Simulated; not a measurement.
# O4K4Ag4, r2SCAN: a self-consistent calculation at fixed positions

Program: an electronic-structure code (development build), plane waves with its own PAW datasets. The cell is disordered. It was generated, and needn't be a real material.

## Input

Lengths are in Å, energies in eV and positions fractional. Keys for the starting density, mixing and convergence are left out.

```yaml
crystal:
  lattice:
    - [7.396982, 0.880116, -1.073691]
    - [1.078228, 5.547968, -0.675205]
    - [0.389092, -0.510532, 7.561187]
  atoms:
    - { symbol: O, position: [0.455075, 0.5307, 0.040404] }
    - { symbol: O, position: [0.841126, 0.002826, 0.558637] }
    - { symbol: O, position: [0.712899, 0.233455, 0.399625] }
    - { symbol: O, position: [0.351586, 0.263245, 0.80861] }
    - { symbol: K, position: [0.091664, 0.013454, 0.851028] }
    - { symbol: K, position: [0.649957, 0.525673, 0.748981] }
    - { symbol: K, position: [0.985147, 0.617423, 0.126919] }
    - { symbol: K, position: [0.515869, 0.048919, 0.10943] }
    - { symbol: Ag, position: [0.513172, 0.038236, 0.543032] }
    - { symbol: Ag, position: [0.13839, 0.034723, 0.385829] }
    - { symbol: Ag, position: [0.341576, 0.518968, 0.41717] }
    - { symbol: Ag, position: [0.070175, 0.478773, 0.645447] }
kpoints:
  mp_grid: { grid: [3, 4, 3], shift: [0.5, 0.0, 0.5] }
magnetization:
  spin_polarized: false
scf:
  occupations: { method: cold, width: 0.0656 }
  lower_state_search: "off"
hamiltonian:
  pseudopotentials: { kind: paw }
  xc: r2scan
basis:
  ecutwfc: 500
```

## Result

- Free energy: -38849.2860 eV per cell, -3237.4405 eV per atom (its zero depends on the PAW datasets)
- Energy extrapolated to zero smearing: -38849.2863 eV per cell
- Valence electrons: 136
- k-points at the start of the run: 19
- Spin: not polarised

Electrons near each atom are the smooth valence density's integral over a sphere (radii in Å: O 0.95, K 1.40, Ag 1.40). The spheres may overlap, only waves up to 11 Å⁻¹ are summed, and the values aren't ionic charges.

| Atom | Electrons |
|---|---|
| O 1 | 5.33 |
| O 2 | 5.36 |
| O 3 | 5.33 |
| O 4 | 5.38 |
| K 5 | 7.84 |
| K 6 | 7.84 |
| K 7 | 7.80 |
| K 8 | 7.85 |
| Ag 9 | 17.88 |
| Ag 10 | 17.89 |
| Ag 11 | 17.89 |
| Ag 12 | 17.91 |

Long-wave Fourier components of the smooth valence density, as the integral over the cell of the density times exp(-iG·r), in electrons:

| h k l | d, Å | Re | Im |
|---|---|---|---|
| 0 0 1 | 7.464 | -42.7 | 4.51 |
| 1 0 0 | 7.130 | -5.46 | -26.5 |
| 0 1 0 | 5.336 | 1.02 | -14.8 |
| 1 0 -1 | 5.283 | 7.25 | 5.98 |
| 1 1 0 | 5.083 | -6.46 | 15.2 |
| 1 0 1 | 5.037 | -5.33 | 16.0 |
| 0 1 -1 | 4.689 | -13.6 | 20.4 |
| 1 1 -1 | 4.599 | -0.72 | 8.86 |
| 0 1 1 | 4.061 | -3.75 | 0.65 |
| 1 1 1 | 3.892 | 2.28 | -25.7 |
| 1 -1 0 | 3.756 | -2.55 | 0.29 |
| 0 0 2 | 3.732 | 17.1 | 1.57 |
| 2 0 0 | 3.565 | 22.9 | -15.4 |
| 2 1 0 | 3.500 | 1.78 | -14.4 |

This state isn't known to be the ground state.
